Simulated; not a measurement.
# ZrO6HoSr2, PBE: a self-consistent calculation at fixed positions

Program: an electronic-structure code (development build), plane waves with its own PAW datasets. The cell is a known structure type with other elements put in, at an estimated volume. It was generated, and needn't be a real material.

## Input

Lengths are in Å, energies in eV and positions fractional. Keys for the starting density, mixing and convergence are left out.

```yaml
crystal:
  lattice:
    - [0.0, 4.185493, 4.185493]
    - [4.185493, 0.0, 4.185493]
    - [4.185493, 4.185493, 0.0]
  atoms:
    - { symbol: Zr, position: [0.0, 0.0, 0.0] }
    - { symbol: O, position: [0.75, 0.25, 0.25] }
    - { symbol: O, position: [0.25, 0.75, 0.25] }
    - { symbol: O, position: [0.25, 0.75, 0.75] }
    - { symbol: O, position: [0.75, 0.25, 0.75] }
    - { symbol: O, position: [0.25, 0.25, 0.75] }
    - { symbol: O, position: [0.75, 0.75, 0.25] }
    - { symbol: Ho, position: [0.5, 0.5, 0.5] }
    - { symbol: Sr, position: [0.25, 0.25, 0.25] }
    - { symbol: Sr, position: [0.75, 0.75, 0.75] }
kpoints:
  mp_grid: { grid: [4, 4, 4], shift: [0.0, 0.0, 0.0] }
magnetization:
  spin_polarized: false
scf:
  occupations: { method: cold, width: 0.0144 }
  lower_state_search: "off"
hamiltonian:
  pseudopotentials: { kind: paw }
  xc: pbe
basis:
  ecutwfc: 420
```

## Result

- Free energy: -26007.4245 eV per cell, -2600.7425 eV per atom (its zero depends on the PAW datasets)
- Energy extrapolated to zero smearing: -26007.4229 eV per cell
- Valence electrons: 89
- k-points at the start of the run: 8
- Spin: not polarised

Electrons near each atom are the smooth valence density's integral over a sphere (radii in Å: Zr 1.40, O 0.95, Ho 1.40, Sr 1.40). The spheres may overlap, only waves up to 11 Å⁻¹ are summed, and the values aren't ionic charges.

| Atom | Electrons |
|---|---|
| Zr 1 | 10.48 |
| O 2 | 5.69 |
| O 3 | 5.69 |
| O 4 | 5.69 |
| O 5 | 5.69 |
| O 6 | 5.69 |
| O 7 | 5.69 |
| Ho 8 | 19.67 |
| Sr 9 | 7.94 |
| Sr 10 | 7.94 |

Long-wave Fourier components of the smooth valence density, as its integral over the cell times exp(-iG·r), in electrons:

| h k l | d, Å | Re | Im |
|---|---|---|---|
| 0 0 1 | 4.833 | -8.51 | 0.00 |
| 0 1 0 | 4.833 | -8.51 | 0.00 |
| 1 0 0 | 4.833 | -8.51 | 0.00 |
| 1 1 1 | 4.833 | -8.51 | 0.00 |
| 0 1 1 | 4.186 | 22.1 | 0.00 |
| 1 0 1 | 4.186 | 22.1 | 0.00 |
| 1 1 0 | 4.186 | 22.1 | 0.00 |
| 0 1 -1 | 2.960 | 19.2 | 0.00 |
| 1 0 -1 | 2.960 | 19.2 | 0.00 |
| 1 1 2 | 2.960 | 19.2 | 0.00 |
| 1 2 1 | 2.960 | 19.2 | 0.00 |
| 1 -1 0 | 2.960 | 19.2 | 0.00 |
| 2 1 1 | 2.960 | 19.2 | 0.00 |
| 0 1 2 | 2.524 | -7.11 | 0.00 |

This state isn't known to be the ground state.
